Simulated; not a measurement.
# ITe, PBE: a self-consistent calculation at fixed positions

Program: an electronic-structure code (development build), plane waves with its own PAW datasets. The cell is a known structure type with other elements put in, then strained and with its atoms displaced. It was generated, and needn't be a real material.

## Input

Lengths are in Å, energies in eV and positions fractional. Keys for the starting density, mixing and convergence are left out.

```yaml
crystal:
  lattice:
    - [0.06486, 3.260476, 3.398504]
    - [3.315249, 0.085107, 3.378256]
    - [3.435432, 3.360411, -0.035075]
  atoms:
    - { symbol: I, position: [0.865995, 0.997632, 0.032408] }
    - { symbol: Te, position: [0.241153, 0.264814, 0.211801] }
kpoints:
  mp_grid: { grid: [5, 5, 5], shift: [0.5, 0.0, 0.5] }
magnetization:
  spin_polarized: false
scf:
  occupations: { method: fermi_dirac }
  lower_state_search: "off"
hamiltonian:
  pseudopotentials: { kind: paw }
  xc: pbe
basis:
  ecutwfc: 420
```

## Result

- Free energy: -14490.1601 eV per cell, -7245.0801 eV per atom (its zero depends on the PAW datasets)
- Energy extrapolated to zero smearing: -14490.1379 eV per cell
- Valence electrons: 33
- k-points at the start of the run: 63
- Spin: not polarised

Electrons near each atom are the smooth valence density's integral over a sphere (radii in Å: I 1.40, Te 1.40). The spheres may overlap, only waves up to 11 Å⁻¹ are summed, and the values aren't ionic charges.

| Atom | Electrons |
|---|---|
| I 1 | 15.31 |
| Te 2 | 14.35 |

Long-wave Fourier components of the smooth valence density, as its integral over the cell times exp(-iG·r), in electrons:

| h k l | d, Å | Re | Im |
|---|---|---|---|
| 0 0 1 | 3.953 | 14.7 | -13.6 |
| 1 1 1 | 3.899 | 7.35 | 18.5 |
| 1 0 0 | 3.794 | 8.60 | -2.32 |
| 0 1 0 | 3.765 | 10.9 | -10.9 |
| 1 1 0 | 3.406 | -3.13 | 8.91 |
| 0 1 1 | 3.339 | 0.65 | -3.62 |
| 1 0 1 | 3.264 | -0.99 | 3.56 |
| 1 0 -1 | 2.404 | 11.5 | 5.68 |
| 1 1 2 | 2.402 | 14.0 | 6.69 |
| 1 2 1 | 2.365 | 13.5 | 5.73 |
| 0 1 -1 | 2.361 | 14.7 | -0.67 |
| 2 1 1 | 2.352 | 7.69 | 9.81 |
| 1 -1 0 | 2.271 | 12.3 | 6.76 |
| 1 1 -1 | 2.064 | 1.55 | -0.07 |

This state isn't known to be the ground state.
